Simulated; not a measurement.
# Bi4U2, PBE: a self-consistent calculation at fixed positions

Program: an electronic-structure code (development build), plane waves with its own PAW datasets. The cell matches entry 9008334 of the Crystallography Open Database, at 1.031 times its volume per atom.

## Input

Lengths are in Å, energies in eV and positions fractional. Keys for the starting density, mixing and convergence are left out.

```yaml
crystal:
  lattice:
    - [4.49065836, 0.0, 0.0]
    - [0.0, 4.49065836, 0.0]
    - [0.0, 0.0, 8.99950162]
  atoms:
    - { symbol: Bi, position: [0.0, 0.0, 0.0] }
    - { symbol: Bi, position: [0.5, 0.5, 0.0] }
    - { symbol: Bi, position: [0.5, 0.0, 0.643] }
    - { symbol: Bi, position: [0.0, 0.5, 0.357] }
    - { symbol: U, position: [0.5, 0.0, 0.28], spin: 2.0 }
    - { symbol: U, position: [0.0, 0.5, 0.72], spin: -2.0 }
kpoints:
  mp_grid: { grid: [4, 4, 2], shift: [0.0, 0.0, 0.0] }
magnetization:
  spin_polarized: true
scf:
  occupations: { method: fermi_dirac }
hamiltonian:
  pseudopotentials: { kind: paw }
  xc: pbe
basis:
  ecutwfc: 420
```

## Result

- Free energy: -77767.4157 eV per cell, -12961.2359 eV per atom (its zero depends on the PAW datasets)
- Energy extrapolated to zero smearing: -77767.1572 eV per cell
- Valence electrons: 88
- k-points at the start of the run: 20 (the crystal's symmetry wasn't imposed)
- Spin: collinear
- Total spin moment of the cell: about 0.0 μB

Electrons near each atom are the smooth valence density's integral over a sphere (radii in Å: Bi 1.40, U 1.40). The spheres may overlap, only waves up to 11 Å⁻¹ are summed, and the values aren't ionic charges. The spin moments are the program's own, from other spheres that don't overlap.

| Atom | Electrons | Spin moment, μB |
|---|---|---|
| Bi 1 | 12.92 | 0.00 |
| Bi 2 | 12.92 | 0.00 |
| Bi 3 | 12.99 | 0.07 |
| Bi 4 | 12.99 | -0.07 |
| U 5 | 10.85 | 2.27 |
| U 6 | 10.85 | -2.27 |

Long-wave Fourier components of the smooth valence density, as the integral over the cell of the density times exp(-iG·r), in electrons:

| h k l | d, Å | Re | Im |
|---|---|---|---|
| 0 0 1 | 8.999 | 5.71 | 0.00 |
| 0 0 2 | 4.500 | 0.40 | 0.00 |
| 0 1 1 | 4.018 | 0.00 | 0.35 |
| 0 1 -1 | 4.018 | 0.00 | -0.35 |
| 1 0 1 | 4.018 | 0.00 | -0.35 |
| 1 0 -1 | 4.018 | 0.00 | 0.35 |
| 0 1 2 | 3.179 | 0.00 | -12.1 |
| 0 1 -2 | 3.179 | 0.00 | 12.1 |
| 1 0 2 | 3.179 | 0.00 | 12.1 |
| 1 0 -2 | 3.179 | 0.00 | -12.1 |
| 1 1 0 | 3.175 | -11.9 | 0.00 |
| 1 -1 0 | 3.175 | -11.9 | 0.00 |
| 0 0 3 | 3.000 | 35.8 | 0.00 |
| 1 1 1 | 2.994 | 27.6 | 0.00 |

This state isn't known to be the ground state. An open f shell has many self-consistent states, and a run often ends in a higher one.
